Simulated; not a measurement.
# Eu4Ag4As6, PBE: a self-consistent calculation at fixed positions

Program: an electronic-structure code (development build), plane waves with its own PAW datasets. The cell is a known structure type with other elements put in, at an estimated volume. It was generated, and needn't be a real material.

## Input

Lengths are in Å, energies in eV and positions fractional. Keys for the starting density, mixing and convergence are left out.

```yaml
crystal:
  lattice:
    - [0.0, 4.292304, 0.0]
    - [8.086276, -2.146152, 0.0]
    - [-0.959035, 2.146152, -9.623133]
  atoms:
    - { symbol: Eu, position: [0.26674, 0.86919, 0.33571] }
    - { symbol: Eu, position: [0.73326, 0.13081, 0.66429] }
    - { symbol: Eu, position: [0.39395, 0.73768, 0.94978] }
    - { symbol: Eu, position: [0.60605, 0.26232, 0.05022] }
    - { symbol: Ag, position: [0.04012, 0.76594, 0.6857] }
    - { symbol: Ag, position: [0.95988, 0.23406, 0.3143] }
    - { symbol: Ag, position: [0.41019, 0.47324, 0.65286] }
    - { symbol: Ag, position: [0.58981, 0.52676, 0.34714] }
    - { symbol: As, position: [0.07743, 0.02999, 0.87513] }
    - { symbol: As, position: [0.92257, 0.97001, 0.12487] }
    - { symbol: As, position: [0.15341, 0.50649, 0.19967] }
    - { symbol: As, position: [0.84659, 0.49351, 0.80033] }
    - { symbol: As, position: [0.38709, 0.2341, 0.45992] }
    - { symbol: As, position: [0.61291, 0.7659, 0.54008] }
kpoints:
  mp_grid: { grid: [5, 3, 2], shift: [0.0, 0.5, 0.5] }
magnetization:
  spin_polarized: false
scf:
  occupations: { method: fermi_dirac }
  lower_state_search: "off"
hamiltonian:
  pseudopotentials: { kind: paw }
  xc: pbe
basis:
  ecutwfc: 420
```

## Result

- Free energy: -94548.2284 eV per cell, -6753.4449 eV per atom (its zero depends on the PAW datasets)
- Energy extrapolated to zero smearing: -94546.5051 eV per cell
- Valence electrons: 234
- k-points at the start of the run: 15
- Spin: not polarised

Electrons near each atom are the smooth valence density's integral over a sphere (radii in Å: Eu 1.40, Ag 1.40, As 1.40). The spheres may overlap, only waves up to 11 Å⁻¹ are summed, and the values aren't ionic charges.

| Atom | Electrons |
|---|---|
| Eu 1 | 14.70 |
| Eu 2 | 14.70 |
| Eu 3 | 14.67 |
| Eu 4 | 14.67 |
| Ag 5 | 18.21 |
| Ag 6 | 18.21 |
| Ag 7 | 18.20 |
| Ag 8 | 18.20 |
| As 9 | 14.08 |
| As 10 | 14.08 |
| As 11 | 14.15 |
| As 12 | 14.15 |
| As 13 | 14.19 |
| As 14 | 14.19 |

Long-wave Fourier components of the smooth valence density, as its integral over the cell times exp(-iG·r), in electrons:

| h k l | d, Å | Re | Im |
|---|---|---|---|
| 0 0 1 | 9.623 | -19.9 | 0.00 |
| 0 1 0 | 8.046 | -10.8 | 0.00 |
| 0 1 -1 | 6.498 | 33.1 | 0.00 |
| 0 1 1 | 5.892 | -5.85 | 0.00 |
| 0 0 2 | 4.812 | -22.6 | 0.00 |
| 0 1 -2 | 4.323 | 17.0 | 0.00 |
| 1 0 0 | 4.076 | -1.13 | 0.00 |
| 1 -1 1 | 4.076 | -1.13 | 0.00 |
| 1 0 1 | 4.033 | 12.5 | 0.00 |
| 1 -1 0 | 4.033 | 12.5 | 0.00 |
| 0 2 0 | 4.023 | -3.89 | 0.00 |
| 0 1 2 | 3.960 | 23.8 | 0.00 |
| 0 2 -1 | 3.850 | 8.28 | 0.00 |
| 0 2 1 | 3.587 | 28.6 | 0.00 |

This state isn't known to be the ground state.
